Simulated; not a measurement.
# Ge2Lu2Au2, PBE with spin-orbit coupling: a self-consistent calculation at fixed positions

Program: an electronic-structure code (development build), plane waves with its own PAW datasets. The cell is a known structure type with other elements put in, at an estimated volume, with no exact symmetry. It was generated, and needn't be a real material.

## Input

Lengths are in Å, energies in eV and positions fractional. Keys for the starting density, mixing and convergence are left out.

```yaml
crystal:
  lattice:
    - [4.2793091, 0.02358895, 0.04416514]
    - [-2.11922629, 3.79255071, 0.0152178]
    - [0.07177313, 0.06999304, 6.98809218]
  atoms:
    - { symbol: Ge, position: [0.259996, 0.672071, 0.284882] }
    - { symbol: Ge, position: [0.637803, 0.304812, 0.759336] }
    - { symbol: Lu, position: [0.047699, 0.95275, 0.962346] }
    - { symbol: Lu, position: [0.917458, 0.942889, 0.536475] }
    - { symbol: Au, position: [0.329192, 0.700653, 0.692403] }
    - { symbol: Au, position: [0.613297, 0.309528, 0.210406] }
kpoints:
  mp_grid: { grid: [5, 5, 3], shift: [0.0, 0.0, 0.0] }
magnetization:
  noncollinear: true
  spin_orbit: true
scf:
  occupations: { method: fermi_dirac }
hamiltonian:
  pseudopotentials: { kind: paw_fr }
  xc: pbe
basis:
  ecutwfc: 420
```

## Result

- Free energy: -64464.6751 eV per cell, -10744.1125 eV per atom (its zero depends on the PAW datasets)
- Energy extrapolated to zero smearing: -64464.6443 eV per cell
- Valence electrons: 116
- k-points at the start of the run: 38
- Spin: spinor wavefunctions, with every site's spin moment under 0.01 μB

Electrons near each atom are the smooth valence density's integral over a sphere (radii in Å: Ge 1.40, Lu 1.40, Au 1.40). The spheres may overlap, only waves up to 11 Å⁻¹ are summed, and the values aren't ionic charges.

| Atom | Electrons |
|---|---|
| Ge 1 | 13.19 |
| Ge 2 | 13.46 |
| Lu 3 | 23.07 |
| Lu 4 | 23.22 |
| Au 5 | 18.38 |
| Au 6 | 18.05 |

Long-wave Fourier components of the smooth valence density, as the integral over the cell of the density times exp(-iG·r), in electrons:

| h k l | d, Å | Re | Im |
|---|---|---|---|
| 0 0 1 | 6.986 | -3.94 | 10.2 |
| 0 1 0 | 3.804 | 18.5 | 12.1 |
| 1 0 0 | 3.746 | 10.3 | -1.78 |
| 1 -1 0 | 3.712 | 6.18 | -14.6 |
| 0 0 2 | 3.493 | -8.05 | -9.07 |
| 0 1 1 | 3.369 | -5.80 | -0.75 |
| 1 0 1 | 3.340 | 0.90 | 0.00 |
| 0 1 -1 | 3.313 | 8.37 | -20.9 |
| 1 -1 1 | 3.289 | -3.47 | -13.7 |
| 1 -1 -1 | 3.267 | 4.99 | -27.4 |
| 1 0 -1 | 3.264 | 1.15 | -10.6 |
| 0 1 2 | 2.598 | 38.6 | 13.2 |
| 1 0 2 | 2.591 | 47.7 | 11.6 |
| 1 -1 2 | 2.554 | 48.4 | 2.17 |

This state isn't known to be the ground state.
